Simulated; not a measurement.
# Rb2O6N2F, PBE: a self-consistent calculation at fixed positions

Program: an electronic-structure code (development build), plane waves with its own PAW datasets. The cell is a crystal's, with a point defect. It was generated, and needn't be a real material.

## Input

Lengths are in Å, energies in eV and positions fractional. Keys for the starting density, mixing and convergence are left out.

```yaml
crystal:
  lattice:
    - [5.824632, 0.011614, -0.019494]
    - [0.010618, 5.280574, -0.030571]
    - [-0.016504, -0.028311, 4.885926]
  atoms:
    - { symbol: Rb, position: [0.015878, 0.520211, 0.588094] }
    - { symbol: Rb, position: [0.497815, 0.000807, 0.413926] }
    - { symbol: O, position: [0.999168, 0.011449, 0.245997] }
    - { symbol: O, position: [0.494373, 0.513871, 0.723744] }
    - { symbol: O, position: [0.200132, 0.006209, 0.865385] }
    - { symbol: O, position: [0.79498, 0.009439, 0.894975] }
    - { symbol: O, position: [0.674444, 0.478589, 0.145008] }
    - { symbol: O, position: [0.32445, 0.482235, 0.144944] }
    - { symbol: "N", position: [0.969526, 0.999508, 0.992755] }
    - { symbol: "N", position: [0.494852, 0.507646, 0.011124] }
    - { symbol: F, position: [0.819093, 0.310197, 0.067533] }
kpoints:
  mp_grid: { grid: [3, 4, 4], shift: [0.0, 0.5, 0.5] }
magnetization:
  spin_polarized: false
scf:
  occupations: { method: fermi_dirac }
  lower_state_search: "off"
hamiltonian:
  pseudopotentials: { kind: paw }
  xc: pbe
basis:
  ecutwfc: 420
```

## Result

- Free energy: -11499.3380 eV per cell, -1045.3944 eV per atom (its zero depends on the PAW datasets)
- Energy extrapolated to zero smearing: -11499.2708 eV per cell
- Valence electrons: 71
- k-points at the start of the run: 24
- Spin: not polarised

Electrons near each atom are the smooth valence density's integral over a sphere (radii in Å: Rb 1.40, O 0.95, N 1.02, F 0.96). The spheres may overlap, only waves up to 11 Å⁻¹ are summed, and the values aren't ionic charges.

| Atom | Electrons |
|---|---|
| Rb 1 | 7.48 |
| Rb 2 | 7.47 |
| O 3 | 6.02 |
| O 4 | 5.71 |
| O 5 | 5.61 |
| O 6 | 6.32 |
| O 7 | 6.44 |
| O 8 | 6.10 |
| N 9 | 6.83 |
| N 10 | 6.67 |
| F 11 | 7.11 |

Long-wave Fourier components of the smooth valence density, as its integral over the cell times exp(-iG·r), in electrons:

| h k l | d, Å | Re | Im |
|---|---|---|---|
| 1 0 0 | 5.824 | 0.80 | 5.25 |
| 0 1 0 | 5.280 | -2.10 | -6.61 |
| 0 0 1 | 4.886 | 16.2 | -3.69 |
| 1 1 0 | 3.920 | 18.0 | -2.58 |
| 1 -1 0 | 3.904 | 7.62 | 1.81 |
| 1 0 -1 | 3.756 | -0.58 | 5.80 |
| 1 0 1 | 3.731 | 5.63 | 6.70 |
| 0 1 -1 | 3.607 | 4.06 | -6.70 |
| 0 1 1 | 3.566 | -3.77 | -5.85 |
| 1 1 -1 | 3.077 | 21.3 | -0.01 |
| 1 -1 1 | 3.056 | 12.0 | 2.37 |
| 1 -1 -1 | 3.044 | 11.6 | 1.05 |
| 1 1 1 | 3.038 | 19.1 | -5.89 |
| 2 0 0 | 2.912 | 6.40 | 4.66 |

This state isn't known to be the ground state.
